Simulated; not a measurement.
# Pr4Ge4I2, a composed functional: a self-consistent calculation at fixed positions

Program: an electronic-structure code (development build), plane waves with its own PAW datasets. The cell is a known structure type with other elements put in, at an estimated volume. It was generated, and needn't be a real material.

## Input

Lengths are in Å, energies in eV and positions fractional. Keys for the starting density, mixing and convergence are left out.

```yaml
crystal:
  lattice:
    - [8.126679, 0.0, 0.0]
    - [0.0, 8.126679, 0.0]
    - [0.0, 0.0, 4.786425]
  atoms:
    - { symbol: Pr, position: [0.17829, 0.67829, 0.5] }
    - { symbol: Pr, position: [0.32171, 0.17829, 0.5] }
    - { symbol: Pr, position: [0.82171, 0.32171, 0.5] }
    - { symbol: Pr, position: [0.67829, 0.82171, 0.5] }
    - { symbol: Ge, position: [0.37965, 0.87966, 0.0] }
    - { symbol: Ge, position: [0.12034, 0.37965, 0.0] }
    - { symbol: Ge, position: [0.62035, 0.12034, 0.0] }
    - { symbol: Ge, position: [0.87966, 0.62035, 0.0] }
    - { symbol: I, position: [0.0, 0.0, 0.0] }
    - { symbol: I, position: [0.5, 0.5, 0.0] }
kpoints:
  mp_grid: { grid: [3, 3, 4], shift: [0.5, 0.5, 0.5] }
magnetization:
  spin_polarized: false
scf:
  occupations: { method: fermi_dirac }
  lower_state_search: "off"
hamiltonian:
  pseudopotentials: { kind: paw }
  xc: { exchange: b88, correlation: vwn5 }
basis:
  ecutwfc: 420
```

## Result

- Free energy: -60673.0542 eV per cell, -6067.3054 eV per atom (its zero depends on the PAW datasets)
- Energy extrapolated to zero smearing: -60672.0003 eV per cell
- Valence electrons: 142
- k-points at the start of the run: 6
- Spin: not polarised

Electrons near each atom are the smooth valence density's integral over a sphere (radii in Å: Pr 1.40, Ge 1.40, I 1.40). The spheres may overlap, only waves up to 11 Å⁻¹ are summed, and the values aren't ionic charges.

| Atom | Electrons |
|---|---|
| Pr 1 | 10.34 |
| Pr 2 | 10.34 |
| Pr 3 | 10.34 |
| Pr 4 | 10.34 |
| Ge 5 | 12.80 |
| Ge 6 | 12.80 |
| Ge 7 | 12.80 |
| Ge 8 | 12.80 |
| I 9 | 15.11 |
| I 10 | 15.11 |

Long-wave Fourier components of the smooth valence density, as its integral over the cell times exp(-iG·r), in electrons:

| h k l | d, Å | Re | Im |
|---|---|---|---|
| 1 1 0 | 5.746 | -5.32 | 0.00 |
| 1 -1 0 | 5.746 | -5.32 | 0.00 |
| 0 0 1 | 4.786 | 39.3 | 0.00 |
| 0 2 0 | 4.063 | 8.00 | 0.00 |
| 2 0 0 | 4.063 | 8.00 | 0.00 |
| 1 1 1 | 3.678 | 6.42 | 0.00 |
| 1 1 -1 | 3.678 | 6.42 | 0.00 |
| 1 -1 1 | 3.678 | 6.42 | 0.00 |
| 1 -1 -1 | 3.678 | 6.42 | 0.00 |
| 1 2 0 | 3.634 | 9.61 | 0.00 |
| 1 -2 0 | 3.634 | -9.61 | 0.00 |
| 2 1 0 | 3.634 | -9.61 | 0.00 |
| 2 -1 0 | 3.634 | 9.61 | 0.00 |
| 0 2 1 | 3.098 | 37.9 | 0.00 |

This state isn't known to be the ground state.
